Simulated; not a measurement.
# Pt4Cu4Ge4, a composed functional +U: a self-consistent calculation at fixed positions

Program: an electronic-structure code (development build), plane waves with its own PAW datasets. The cell is a known structure type with other elements put in, at an estimated volume. It was generated, and needn't be a real material.

## Input

Lengths are in Å, energies in eV and positions fractional. Keys for the starting density, mixing and convergence are left out.

```yaml
crystal:
  lattice:
    - [6.55842, 0.0, 0.0]
    - [0.0, 3.915686, 0.0]
    - [0.0, 0.0, 7.550048]
  atoms:
    - { symbol: Pt, position: [0.14473, 0.25, 0.06331] }
    - { symbol: Pt, position: [0.35527, 0.75, 0.56331] }
    - { symbol: Pt, position: [0.64473, 0.25, 0.43669] }
    - { symbol: Pt, position: [0.85527, 0.75, 0.93669] }
    - { symbol: Cu, position: [0.02709, 0.25, 0.68275] }
    - { symbol: Cu, position: [0.47291, 0.75, 0.18275] }
    - { symbol: Cu, position: [0.52709, 0.25, 0.81725] }
    - { symbol: Cu, position: [0.97291, 0.75, 0.31725] }
    - { symbol: Ge, position: [0.25502, 0.25, 0.3786] }
    - { symbol: Ge, position: [0.24498, 0.75, 0.8786] }
    - { symbol: Ge, position: [0.75502, 0.25, 0.1214] }
    - { symbol: Ge, position: [0.74498, 0.75, 0.6214] }
kpoints:
  mp_grid: { grid: [3, 5, 3], shift: [0.5, 0.0, 0.0] }
magnetization:
  spin_polarized: false
scf:
  occupations: { method: fermi_dirac }
  lower_state_search: "off"
hamiltonian:
  pseudopotentials: { kind: paw }
  xc: { exchange: b88, correlation: pbe }
  hubbard:
    projectors: all-electron-ortho-atomic
    sites: [{ species: Cu, l: d, u_eff: 4.83 }]
basis:
  ecutwfc: 420
```

## Result

- Free energy: -94009.4822 eV per cell, -7834.1235 eV per atom (its zero depends on the PAW datasets)
- Energy extrapolated to zero smearing: -94009.4036 eV per cell
- Valence electrons: 204
- k-points at the start of the run: 12
- Spin: not polarised

Electrons near each atom are the smooth valence density's integral over a sphere (radii in Å: Pt 1.40, Cu 1.40, Ge 1.40). The spheres may overlap, only waves up to 11 Å⁻¹ are summed, and the values aren't ionic charges.

| Atom | Electrons |
|---|---|
| Pt 1 | 17.11 |
| Pt 2 | 17.11 |
| Pt 3 | 17.11 |
| Pt 4 | 17.11 |
| Cu 5 | 18.27 |
| Cu 6 | 18.27 |
| Cu 7 | 18.27 |
| Cu 8 | 18.27 |
| Ge 9 | 13.19 |
| Ge 10 | 13.19 |
| Ge 11 | 13.19 |
| Ge 12 | 13.19 |

Eigenvalues of the Hubbard occupation matrices (for one spin):

- Cu 5 3d: 0.98 0.98 0.99 0.99 0.99
- Cu 6 3d: 0.98 0.98 0.99 0.99 0.99
- Cu 7 3d: 0.98 0.98 0.99 0.99 0.99
- Cu 8 3d: 0.98 0.98 0.99 0.99 0.99

Long-wave Fourier components of the smooth valence density, as its integral over the cell times exp(-iG·r), in electrons:

| h k l | d, Å | Re | Im |
|---|---|---|---|
| 1 0 1 | 4.951 | 6.96 | 0.00 |
| 1 0 -1 | 4.951 | 6.96 | 0.00 |
| 0 0 2 | 3.775 | -4.10 | 0.00 |
| 0 1 1 | 3.476 | 8.77 | 0.00 |
| 0 1 -1 | 3.476 | -8.77 | 0.00 |
| 2 0 0 | 3.279 | 5.23 | 0.00 |
| 1 0 2 | 3.272 | 6.18 | 0.00 |
| 1 0 -2 | 3.272 | -6.18 | 0.00 |
| 2 0 1 | 3.008 | 3.10 | 0.00 |
| 2 0 -1 | 3.008 | -3.10 | 0.00 |
| 2 1 0 | 2.514 | -50.3 | 0.00 |
| 2 -1 0 | 2.514 | 50.3 | 0.00 |
| 1 1 2 | 2.511 | -56.0 | 0.00 |
| 1 1 -2 | 2.511 | 56.0 | 0.00 |

This state isn't known to be the ground state.
